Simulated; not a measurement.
# YCo2Si2, r2SCAN: a self-consistent calculation at fixed positions

Program: an electronic-structure code (development build), plane waves with its own PAW datasets. The cell is a known structure type with other elements put in, then strained and with its atoms displaced. It was generated, and needn't be a real material.

## Input

Lengths are in Å, energies in eV and positions fractional. Keys for the starting density, mixing and convergence are left out.

```yaml
crystal:
  lattice:
    - [-0.026597, 4.065785, 0.032498]
    - [4.031344, -0.026597, 0.034276]
    - [1.963042, 1.982304, -4.658407]
  atoms:
    - { symbol: "Y", position: [0.964532, 0.994075, 0.020617] }
    - { symbol: Co, position: [0.748779, 0.245784, 0.52391] }
    - { symbol: Co, position: [0.262301, 0.727267, 0.494746] }
    - { symbol: Si, position: [0.394812, 0.357518, 0.237818] }
    - { symbol: Si, position: [0.621022, 0.640318, 0.753618] }
kpoints:
  mp_grid: { grid: [5, 5, 4], shift: [0.0, 0.0, 0.5] }
magnetization:
  spin_polarized: false
scf:
  occupations: { method: fermi_dirac }
  lower_state_search: "off"
hamiltonian:
  pseudopotentials: { kind: paw }
  xc: r2scan
basis:
  ecutwfc: 500
```

## Result

- Free energy: -15404.0664 eV per cell, -3080.8133 eV per atom (its zero depends on the PAW datasets)
- Energy extrapolated to zero smearing: -15404.0131 eV per cell
- Valence electrons: 53
- k-points at the start of the run: 50
- Spin: not polarised

Electrons near each atom are the smooth valence density's integral over a sphere (radii in Å: Y 1.40, Co 1.39, Si 1.40). The spheres may overlap, only waves up to 11 Å⁻¹ are summed, and the values aren't ionic charges.

| Atom | Electrons |
|---|---|
| Y 1 | 8.88 |
| Co 2 | 16.92 |
| Co 3 | 16.91 |
| Si 4 | 3.73 |
| Si 5 | 3.82 |

Long-wave Fourier components of the smooth valence density, as its integral over the cell times exp(-iG·r), in electrons:

| h k l | d, Å | Re | Im |
|---|---|---|---|
| 0 0 1 | 4.691 | -21.7 | 0.74 |
| 1 0 0 | 3.752 | 2.46 | 1.65 |
| 0 1 0 | 3.726 | 2.67 | 0.09 |
| 1 0 1 | 3.708 | 2.66 | 0.81 |
| 0 1 1 | 3.681 | 7.78 | -0.59 |
| 1 -1 0 | 2.881 | -17.7 | 3.78 |
| 1 1 1 | 2.843 | -17.8 | 0.82 |
| 1 0 -1 | 2.498 | 7.55 | 1.45 |
| 0 1 -1 | 2.491 | 4.05 | 0.55 |
| 1 0 2 | 2.460 | 7.80 | -0.62 |
| 1 1 0 | 2.457 | 26.2 | 2.14 |
| 1 -1 1 | 2.456 | 25.9 | -3.75 |
| 1 -1 -1 | 2.454 | 26.0 | -0.15 |
| 0 1 2 | 2.451 | -0.98 | -0.68 |

This state isn't known to be the ground state.
